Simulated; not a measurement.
# Cu6P2Se8, r2SCAN: a self-consistent calculation at fixed positions

Program: an electronic-structure code (development build), plane waves with its own PAW datasets. The cell matches entry 9011134 of the Crystallography Open Database, at 0.976 times its volume per atom.

## Input

Lengths are in Å, energies in eV and positions fractional. Keys for the starting density, mixing and convergence are left out.

```yaml
crystal:
  lattice:
    - [7.634168, 0.0, 0.0]
    - [0.0, 6.606625, 0.0]
    - [0.0, 0.0, 6.328911]
  atoms:
    - { symbol: Cu, position: [0.0, 0.167, 0.5] }
    - { symbol: Cu, position: [0.5, 0.833, 0.0] }
    - { symbol: Cu, position: [0.249, 0.331, 0.0] }
    - { symbol: Cu, position: [0.251, 0.669, 0.5] }
    - { symbol: Cu, position: [0.751, 0.331, 0.0] }
    - { symbol: Cu, position: [0.749, 0.669, 0.5] }
    - { symbol: P, position: [0.0, 0.834, 0.0] }
    - { symbol: P, position: [0.5, 0.166, 0.5] }
    - { symbol: Se, position: [0.0, 0.832, 0.374] }
    - { symbol: Se, position: [0.5, 0.168, 0.874] }
    - { symbol: Se, position: [0.0, 0.167, 0.874] }
    - { symbol: Se, position: [0.5, 0.833, 0.374] }
    - { symbol: Se, position: [0.249, 0.332, 0.376] }
    - { symbol: Se, position: [0.251, 0.668, 0.876] }
    - { symbol: Se, position: [0.751, 0.332, 0.376] }
    - { symbol: Se, position: [0.749, 0.668, 0.876] }
kpoints:
  mp_grid: { grid: [3, 3, 3], shift: [0.0, 0.0, 0.0] }
magnetization:
  spin_polarized: false
scf:
  occupations: { method: fermi_dirac, width: 0.0746 }
  lower_state_search: "off"
hamiltonian:
  pseudopotentials: { kind: paw }
  xc: r2scan
basis:
  ecutwfc: 500
```

## Result

- Free energy: -85133.6324 eV per cell, -5320.8520 eV per atom (its zero depends on the PAW datasets)
- Energy extrapolated to zero smearing: -85133.6129 eV per cell
- Valence electrons: 252
- k-points at the start of the run: 8
- Spin: not polarised

Electrons near each atom are the smooth valence density's integral over a sphere (radii in Å: Cu 1.40, P 1.39, Se 1.40). The spheres may overlap, only waves up to 11 Å⁻¹ are summed, and the values aren't ionic charges.

| Atom | Electrons |
|---|---|
| Cu 1 | 18.81 |
| Cu 2 | 18.81 |
| Cu 3 | 18.80 |
| Cu 4 | 18.80 |
| Cu 5 | 18.80 |
| Cu 6 | 18.80 |
| P 7 | 4.57 |
| P 8 | 4.57 |
| Se 9 | 15.23 |
| Se 10 | 15.23 |
| Se 11 | 15.24 |
| Se 12 | 15.24 |
| Se 13 | 15.22 |
| Se 14 | 15.22 |
| Se 15 | 15.22 |
| Se 16 | 15.22 |

Long-wave Fourier components of the smooth valence density, as its integral over the cell times exp(-iG·r), in electrons:

| h k l | d, Å | Re | Im |
|---|---|---|---|
| 0 1 0 | 6.607 | -12.8 | 0.00 |
| 1 1 0 | 4.996 | 0.00 | -24.5 |
| 1 -1 0 | 4.996 | 0.00 | 24.5 |
| 1 0 1 | 4.872 | -27.4 | -0.24 |
| 1 0 -1 | 4.872 | -27.4 | 0.24 |
| 0 1 1 | 4.570 | 0.41 | -23.8 |
| 0 1 -1 | 4.570 | -0.41 | -23.8 |
| 1 1 1 | 3.921 | -13.5 | 0.14 |
| 1 1 -1 | 3.921 | -13.5 | -0.14 |
| 1 -1 1 | 3.921 | -13.5 | 0.14 |
| 1 -1 -1 | 3.921 | -13.5 | -0.14 |
| 2 0 0 | 3.817 | -27.2 | 0.00 |
| 2 1 0 | 3.305 | 92.2 | 0.00 |
| 2 -1 0 | 3.305 | 92.2 | 0.00 |

This state isn't known to be the ground state.
